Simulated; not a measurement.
# Au5Ge2Sr2, PBEsol: a self-consistent calculation at fixed positions

Program: an electronic-structure code (development build), plane waves with its own PAW datasets. The cell is a crystal's, with a point defect. It was generated, and needn't be a real material.

## Input

Lengths are in Å, energies in eV and positions fractional. Keys for the starting density, mixing and convergence are left out.

```yaml
crystal:
  lattice:
    - [6.131786, 0.104029, -0.10869]
    - [0.104029, 6.377521, -0.049201]
    - [-0.095183, -0.043087, 5.387353]
  atoms:
    - { symbol: Au, position: [0.039395, 0.980483, 0.523615] }
    - { symbol: Au, position: [0.491779, 0.996771, 0.489461] }
    - { symbol: Au, position: [0.507682, 0.479355, 0.479626] }
    - { symbol: Au, position: [0.271766, 0.245632, 0.860434] }
    - { symbol: Au, position: [0.765517, 0.792821, 0.213803] }
    - { symbol: Ge, position: [0.213766, 0.278144, 0.248412] }
    - { symbol: Ge, position: [0.699746, 0.737794, 0.7074] }
    - { symbol: Sr, position: [0.255523, 0.74439, 0.994189] }
    - { symbol: Sr, position: [0.727067, 0.229905, 0.055391] }
kpoints:
  mp_grid: { grid: [3, 3, 4], shift: [0.0, 0.5, 0.0] }
magnetization:
  spin_polarized: false
scf:
  occupations: { method: gaussian, width: 0.0112 }
  lower_state_search: "off"
hamiltonian:
  pseudopotentials: { kind: paw }
  xc: pbesol
basis:
  ecutwfc: 420
```

## Result

- Free energy: -80529.3521 eV per cell, -8947.7058 eV per atom (its zero depends on the PAW datasets)
- Energy extrapolated to zero smearing: -80529.3517 eV per cell
- Valence electrons: 143
- k-points at the start of the run: 19
- Spin: not polarised

Electrons near each atom are the smooth valence density's integral over a sphere (radii in Å: Au 1.40, Ge 1.40, Sr 1.40). The spheres may overlap, only waves up to 11 Å⁻¹ are summed, and the values aren't ionic charges.

| Atom | Electrons |
|---|---|
| Au 1 | 17.88 |
| Au 2 | 18.03 |
| Au 3 | 17.96 |
| Au 4 | 18.13 |
| Au 5 | 17.98 |
| Ge 6 | 13.48 |
| Ge 7 | 13.21 |
| Sr 8 | 8.04 |
| Sr 9 | 8.09 |

Long-wave Fourier components of the smooth valence density, as its integral over the cell times exp(-iG·r), in electrons:

| h k l | d, Å | Re | Im |
|---|---|---|---|
| 0 1 0 | 6.374 | 19.4 | -0.15 |
| 1 0 0 | 6.127 | -20.3 | -4.46 |
| 0 0 1 | 5.384 | -22.9 | -6.85 |
| 1 1 0 | 4.491 | -23.4 | 2.14 |
| 1 -1 0 | 4.346 | 51.7 | -0.83 |
| 0 1 -1 | 4.144 | -12.6 | -9.47 |
| 1 0 -1 | 4.117 | 7.00 | -2.13 |
| 0 1 1 | 4.084 | -12.5 | -8.52 |
| 1 0 1 | 3.976 | 20.1 | -9.24 |
| 1 1 -1 | 3.512 | -19.0 | 3.37 |
| 1 -1 -1 | 3.407 | -19.1 | 5.96 |
| 1 1 1 | 3.389 | -3.65 | 8.42 |
| 1 -1 1 | 3.358 | -7.20 | 6.23 |
| 0 2 0 | 3.187 | -15.5 | 12.7 |

This state isn't known to be the ground state.
